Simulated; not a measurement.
# SnHgK2Se4, HSE06: a self-consistent calculation at fixed positions

Program: an electronic-structure code (development build), plane waves with its own PAW datasets. The cell is strained, with displaced atoms. It was generated, and needn't be a real material.

## Input

Lengths are in Å, energies in eV and positions fractional. Keys for the starting density, mixing and convergence are left out.

```yaml
crystal:
  lattice:
    - [-4.074232, 4.02976, 3.578901]
    - [4.014582, -4.043532, 3.52564]
    - [4.056163, 4.025463, -3.594889]
  atoms:
    - { symbol: Sn, position: [0.522546, 0.50059, 0.015997] }
    - { symbol: Hg, position: [0.006171, 0.015543, 0.992928] }
    - { symbol: K, position: [0.490551, 0.002824, 0.508541] }
    - { symbol: K, position: [0.008926, 0.533074, 0.509228] }
    - { symbol: Se, position: [0.585025, 0.567338, 0.647397] }
    - { symbol: Se, position: [0.429192, 0.100431, 0.016577] }
    - { symbol: Se, position: [0.895409, 0.904575, 0.318168] }
    - { symbol: Se, position: [0.096039, 0.42029, 0.006213] }
kpoints:
  mp_grid: { grid: [2, 2, 2], shift: [0, 0, 0] }
magnetization:
  spin_polarized: false
scf:
  occupations: { method: fermi_dirac, width: 0.024 }
hamiltonian:
  pseudopotentials: { kind: paw }
  xc: hse06
basis:
  ecutwfc: 420
```

## Result

The hybrid ran on the mesh above. Its free energy and density were then corrected to a 4×4×3 mesh, by adding the change that a PBE run showed between the two meshes.

- Free energy: -44810.2804 eV per cell, -5601.2851 eV per atom (its zero depends on the PAW datasets)
- Valence electrons: 116
- k-points at the start of the run: 8
- Spin: not polarised

Electrons near each atom are the smooth valence density's integral over a sphere (radii in Å: Sn 1.40, Hg 1.40, K 1.40, Se 1.40). The spheres may overlap, only waves up to 11 Å⁻¹ are summed, and the values aren't ionic charges.

| Atom | Electrons |
|---|---|
| Sn 1 | 12.27 |
| Hg 2 | 18.68 |
| K 3 | 7.81 |
| K 4 | 7.82 |
| Se 5 | 14.95 |
| Se 6 | 15.11 |
| Se 7 | 15.12 |
| Se 8 | 15.08 |

Long-wave Fourier components of the smooth valence density, as its integral over the cell times exp(-iG·r), in electrons:

| h k l | d, Å | Re | Im |
|---|---|---|---|
| 1 -1 0 | 5.714 | 29.5 | -2.81 |
| 0 0 1 | 5.688 | 28.1 | -3.15 |
| 1 0 -1 | 5.378 | 6.06 | -3.08 |
| 0 1 -1 | 5.338 | 5.86 | -5.06 |
| 1 0 0 | 5.317 | 3.66 | 1.86 |
| 0 1 0 | 5.288 | 3.50 | -1.58 |
| 1 -1 -1 | 4.035 | 11.6 | 3.34 |
| 1 -1 1 | 4.028 | 13.5 | 0.14 |
| 1 1 -1 | 3.552 | -14.0 | -2.81 |
| 2 -1 -1 | 3.239 | 5.89 | 31.8 |
| 1 0 -2 | 3.234 | 1.89 | -37.9 |
| 2 -1 0 | 3.224 | 6.62 | 39.8 |
| 0 1 -2 | 3.224 | 2.56 | -36.7 |
| 1 -2 1 | 3.213 | 4.25 | -32.5 |

This state isn't known to be the ground state.
